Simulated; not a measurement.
# BaPr2NiF5, r2SCAN: a self-consistent calculation at fixed positions

Program: an electronic-structure code (development build), plane waves with its own PAW datasets. The cell is a known structure type with other elements put in, at an estimated volume. It was generated, and needn't be a real material.

## Input

Lengths are in Å, energies in eV and positions fractional. Keys for the starting density, mixing and convergence are left out.

```yaml
crystal:
  lattice:
    - [0.0, 6.117073, 0.0]
    - [3.999118, 0.0, 0.0]
    - [1.999559, 3.058536, -6.026191]
  atoms:
    - { symbol: Ba, position: [0.0, 0.0, 0.0] }
    - { symbol: Pr, position: [0.7032, 0.2032, 0.5936] }
    - { symbol: Pr, position: [0.2968, 0.7968, 0.4064] }
    - { symbol: Ni, position: [0.5, 0.5, 0.0] }
    - { symbol: F, position: [0.112, 0.352, 0.296] }
    - { symbol: F, position: [0.592, 0.352, 0.296] }
    - { symbol: F, position: [0.888, 0.648, 0.704] }
    - { symbol: F, position: [0.408, 0.648, 0.704] }
    - { symbol: F, position: [0.5, 0.0, 0.0] }
kpoints:
  mp_grid: { grid: [4, 5, 3], shift: [0.0, 0.5, 0.5] }
magnetization:
  spin_polarized: false
scf:
  occupations: { method: fermi_dirac }
  lower_state_search: standard
hamiltonian:
  pseudopotentials: { kind: paw }
  xc: r2scan
basis:
  ecutwfc: 500
```

## Result

- Free energy: -29761.6839 eV per cell, -3306.8538 eV per atom (its zero depends on the PAW datasets)
- Energy extrapolated to zero smearing: -29761.3450 eV per cell
- Valence electrons: 89
- k-points at the start of the run: 31
- Spin: not polarised

Electrons near each atom are the smooth valence density's integral over a sphere (radii in Å: Ba 1.40, Pr 1.40, Ni 1.38, F 0.96). The spheres may overlap, only waves up to 11 Å⁻¹ are summed, and the values aren't ionic charges.

| Atom | Electrons |
|---|---|
| Ba 1 | 7.41 |
| Pr 2 | 10.49 |
| Pr 3 | 10.49 |
| Ni 4 | 17.67 |
| F 5 | 6.74 |
| F 6 | 6.74 |
| F 7 | 6.74 |
| F 8 | 6.74 |
| F 9 | 6.79 |

Long-wave Fourier components of the smooth valence density, as its integral over the cell times exp(-iG·r), in electrons:

| h k l | d, Å | Re | Im |
|---|---|---|---|
| 0 0 1 | 6.026 | 5.93 | 0.00 |
| 1 0 0 | 5.455 | -22.6 | 0.00 |
| 1 0 1 | 5.455 | -22.6 | 0.00 |
| 0 1 0 | 3.796 | -14.3 | 0.00 |
| 0 1 1 | 3.796 | -14.3 | 0.00 |
| 1 0 2 | 3.358 | -4.76 | 0.00 |
| 1 0 -1 | 3.358 | -4.76 | 0.00 |
| 1 1 1 | 3.347 | 1.48 | 0.00 |
| 1 -1 0 | 3.347 | 1.48 | 0.00 |
| 2 0 1 | 3.058 | 12.8 | 0.00 |
| 0 0 2 | 3.013 | 8.58 | 0.00 |
| 1 1 0 | 2.926 | 20.1 | 0.00 |
| 1 -1 1 | 2.926 | 20.1 | 0.00 |
| 1 1 2 | 2.926 | 20.1 | 0.00 |

This state isn't known to be the ground state.
